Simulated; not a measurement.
# LiCs2F6Ni, r2SCAN +U: a self-consistent calculation at fixed positions

Program: an electronic-structure code (development build), plane waves with its own PAW datasets. The cell is a known structure type with other elements put in, at an estimated volume. It was generated, and needn't be a real material.

## Input

Lengths are in Å, energies in eV and positions fractional. Keys for the starting density, mixing and convergence are left out.

```yaml
crystal:
  lattice:
    - [3.069721, 5.31691, 0.0]
    - [-3.069721, 5.31691, 0.0]
    - [0.0, 0.0, 4.996832]
  atoms:
    - { symbol: Li, position: [0.0, 0.0, 0.5] }
    - { symbol: Cs, position: [0.3333, 0.3333, 0.2699] }
    - { symbol: Cs, position: [0.6666, 0.6667, 0.7301] }
    - { symbol: F, position: [0.1388, 0.1392, 0.7618] }
    - { symbol: F, position: [0.722, 0.1388, 0.7618] }
    - { symbol: F, position: [0.1392, 0.722, 0.7618] }
    - { symbol: F, position: [0.278, 0.8608, 0.2382] }
    - { symbol: F, position: [0.8608, 0.8612, 0.2382] }
    - { symbol: F, position: [0.8612, 0.278, 0.2382] }
    - { symbol: Ni, position: [0.0, 0.0, 0.0], spin: 2.0 }
kpoints:
  mp_grid: { grid: [4, 4, 4], shift: [0.0, 0.0, 0.5] }
magnetization:
  spin_polarized: true
scf:
  occupations: { method: gaussian, width: 0.048 }
hamiltonian:
  pseudopotentials: { kind: paw }
  xc: r2scan
  hubbard:
    projectors: all-electron-ortho-atomic
    sites: [{ species: Ni, l: d, u_eff: 2.1 }, { species: F, l: p, u_eff: 0.0 }]
    v: [{ species: [Ni, F], l: [d, p], v: 0.31, r_cut: 2.277 }]
basis:
  ecutwfc: 500
```

## Result

- Free energy: -22289.7775 eV per cell, -2228.9778 eV per atom (its zero depends on the PAW datasets)
- Energy extrapolated to zero smearing: -22289.7775 eV per cell
- Valence electrons: 81
- k-points at the start of the run: 20
- Spin: collinear
- Total spin moment of the cell: about 1.0 μB

Electrons near each atom are the smooth valence density's integral over a sphere (radii in Å: Li 1.40, Cs 1.40, F 0.96, Ni 1.38). The spheres may overlap, only waves up to 11 Å⁻¹ are summed, and the values aren't ionic charges. The spin moments are the program's own, from other spheres that don't overlap.

| Atom | Electrons | Spin moment, μB |
|---|---|---|
| Li 1 | 3.95 | 0.00 |
| Cs 2 | 6.70 | 0.00 |
| Cs 3 | 6.70 | 0.00 |
| F 4 | 6.74 | 0.05 |
| F 5 | 6.74 | 0.05 |
| F 6 | 6.70 | -0.05 |
| F 7 | 6.74 | 0.05 |
| F 8 | 6.74 | 0.05 |
| F 9 | 6.70 | -0.05 |
| Ni 10 | 18.44 | 0.89 |

Long-wave Fourier components of the smooth valence density, as its integral over the cell times exp(-iG·r), in electrons:

| h k l | d, Å | Re | Im |
|---|---|---|---|
| 0 1 0 | 5.317 | 26.9 | 0.00 |
| 1 0 0 | 5.317 | 26.8 | 0.00 |
| 1 1 0 | 5.317 | 26.8 | 0.00 |
| 0 0 1 | 4.997 | 14.8 | 0.00 |
| 0 1 1 | 3.641 | 13.3 | 0.00 |
| 0 1 -1 | 3.641 | 14.2 | 0.00 |
| 1 0 1 | 3.641 | 13.2 | 0.00 |
| 1 0 -1 | 3.641 | 14.4 | 0.00 |
| 1 1 1 | 3.641 | 14.4 | 0.00 |
| 1 1 -1 | 3.641 | 13.2 | 0.00 |
| 1 2 0 | 3.070 | 13.4 | 0.05 |
| 1 -1 0 | 3.070 | 13.4 | 0.05 |
| 2 1 0 | 3.070 | 13.2 | -0.05 |
| 0 2 0 | 2.659 | -1.16 | 0.00 |

This state isn't known to be the ground state.
